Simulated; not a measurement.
# Ni8Hf4, a composed functional: a self-consistent calculation at fixed positions

Program: an electronic-structure code (development build), plane waves with its own PAW datasets. The cell is strained, with displaced atoms. It was generated, and needn't be a real material.

## Input

Lengths are in Å, energies in eV and positions fractional. Keys for the starting density, mixing and convergence are left out.

```yaml
crystal:
  lattice:
    - [-3.399892, 0.055777, 3.445276]
    - [3.315358, -0.049316, 3.360743]
    - [-0.105093, 6.677828, 0.006461]
  atoms:
    - { symbol: Ni, position: [0.016322, 0.222336, 0.614158] }
    - { symbol: Ni, position: [0.476779, 0.775158, 0.123254] }
    - { symbol: Ni, position: [0.289, 0.486534, 0.877857] }
    - { symbol: Ni, position: [0.774904, 0.988173, 0.404227] }
    - { symbol: Ni, position: [0.23743, 0.998869, 0.379699] }
    - { symbol: Ni, position: [0.745709, 0.493188, 0.860156] }
    - { symbol: Ni, position: [0.00741, 0.764101, 0.627659] }
    - { symbol: Ni, position: [0.520825, 0.223797, 0.161157] }
    - { symbol: Hf, position: [1.0e-06, 0.980182, 0.013464] }
    - { symbol: Hf, position: [0.503421, 0.497317, 0.490019] }
    - { symbol: Hf, position: [0.012191, 0.500767, 0.243861] }
    - { symbol: Hf, position: [0.493381, 0.006929, 0.744501] }
kpoints:
  mp_grid: { grid: [4, 4, 3], shift: [0.0, 0.0, 0.5] }
magnetization:
  spin_polarized: false
scf:
  occupations: { method: fermi_dirac }
  lower_state_search: "off"
hamiltonian:
  pseudopotentials: { kind: paw }
  xc: { exchange: pbe, correlation: none }
basis:
  ecutwfc: 420
```

## Result

- Free energy: -108839.3819 eV per cell, -9069.9485 eV per atom (its zero depends on the PAW datasets)
- Energy extrapolated to zero smearing: -108839.2426 eV per cell
- Valence electrons: 248
- k-points at the start of the run: 26
- Spin: not polarised

Electrons near each atom are the smooth valence density's integral over a sphere (radii in Å: Ni 1.38, Hf 1.40). The spheres may overlap, only waves up to 11 Å⁻¹ are summed, and the values aren't ionic charges.

| Atom | Electrons |
|---|---|
| Ni 1 | 18.53 |
| Ni 2 | 18.31 |
| Ni 3 | 18.17 |
| Ni 4 | 18.53 |
| Ni 5 | 18.59 |
| Ni 6 | 18.11 |
| Ni 7 | 18.38 |
| Ni 8 | 18.31 |
| Hf 9 | 24.24 |
| Hf 10 | 24.28 |
| Hf 11 | 24.27 |
| Hf 12 | 24.27 |

Long-wave Fourier components of the smooth valence density, as its integral over the cell times exp(-iG·r), in electrons:

| h k l | d, Å | Re | Im |
|---|---|---|---|
| 0 0 1 | 6.675 | -6.67 | -2.78 |
| 1 0 0 | 4.839 | -0.40 | -4.42 |
| 0 1 0 | 4.720 | 9.10 | 0.95 |
| 1 0 1 | 3.962 | -6.95 | -3.32 |
| 0 1 -1 | 3.893 | -5.38 | 6.45 |
| 1 0 -1 | 3.875 | -2.31 | -0.01 |
| 0 1 1 | 3.816 | -5.43 | 1.56 |
| 1 1 0 | 3.402 | 7.97 | 3.58 |
| 1 -1 0 | 3.356 | 4.73 | -4.99 |
| 0 0 2 | 3.338 | -1.01 | -3.18 |
| 1 -1 1 | 3.037 | -7.33 | 7.18 |
| 1 1 1 | 3.033 | 0.14 | 0.93 |
| 1 1 -1 | 3.030 | -4.53 | -0.34 |
| 1 -1 -1 | 2.961 | -10.1 | -6.87 |

This state isn't known to be the ground state.
